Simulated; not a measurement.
# PdNiO2, r2SCAN +U: a self-consistent calculation at fixed positions

Program: an electronic-structure code (development build), plane waves with its own PAW datasets. The cell is a known structure type with other elements put in, at an estimated volume. It was generated, and needn't be a real material.

## Input

Lengths are in Å, energies in eV and positions fractional. Keys for the starting density, mixing and convergence are left out.

```yaml
crystal:
  lattice:
    - [1.405193, 2.433864, 0.0]
    - [-1.405193, 2.433864, 0.0]
    - [0.0, -1.622576, 5.887488]
  atoms:
    - { symbol: Pd, position: [0.0, 0.0, 0.0] }
    - { symbol: Ni, position: [0.5, 0.5, 0.5] }
    - { symbol: O, position: [0.11215, 0.11215, 0.33645] }
    - { symbol: O, position: [0.88785, 0.88785, 0.66355] }
kpoints:
  mp_grid: { grid: [7, 7, 3], shift: [0.5, 0.5, 0.0] }
magnetization:
  spin_polarized: false
scf:
  occupations: { method: gaussian, width: 0.0349 }
  lower_state_search: "off"
hamiltonian:
  pseudopotentials: { kind: paw }
  xc: r2scan
  hubbard:
    projectors: all-electron-ortho-atomic
    sites: [{ species: Ni, l: d, u_eff: 2.25 }]
basis:
  ecutwfc: 500
```

## Result

- Free energy: -13965.1018 eV per cell, -3491.2754 eV per atom (its zero depends on the PAW datasets)
- Energy extrapolated to zero smearing: -13965.1010 eV per cell
- Valence electrons: 48
- k-points at the start of the run: 44
- Spin: not polarised

Electrons near each atom are the smooth valence density's integral over a sphere (radii in Å: Pd 1.40, Ni 1.38, O 0.95). The spheres may overlap, only waves up to 11 Å⁻¹ are summed, and the values aren't ionic charges.

| Atom | Electrons |
|---|---|
| Pd 1 | 17.53 |
| Ni 2 | 19.06 |
| O 3 | 5.78 |
| O 4 | 5.78 |

Eigenvalues of the Hubbard occupation matrices (for one spin):

- Ni 2 3d: 0.57 0.58 0.99 0.99 0.99

Long-wave Fourier components of the smooth valence density, as its integral over the cell times exp(-iG·r), in electrons:

| h k l | d, Å | Re | Im |
|---|---|---|---|
| 0 0 1 | 5.888 | -6.28 | 0.00 |
| 0 0 2 | 2.944 | 20.8 | 0.00 |
| 1 0 0 | 2.411 | 3.09 | 0.00 |
| 0 1 0 | 2.411 | 3.09 | 0.00 |
| 1 1 -1 | 2.411 | 3.05 | 0.00 |
| 1 0 -1 | 2.346 | 22.1 | 0.00 |
| 0 1 -1 | 2.346 | 22.1 | 0.00 |
| 1 1 0 | 2.346 | 22.0 | 0.00 |
| 1 0 1 | 2.131 | 12.9 | 0.00 |
| 0 1 1 | 2.131 | 12.9 | 0.00 |
| 1 1 -2 | 2.131 | 12.9 | 0.00 |
| 1 0 -2 | 2.004 | -8.63 | 0.00 |
| 0 1 -2 | 2.004 | -8.63 | 0.00 |
| 1 1 1 | 2.004 | -8.66 | 0.00 |

This state isn't known to be the ground state.
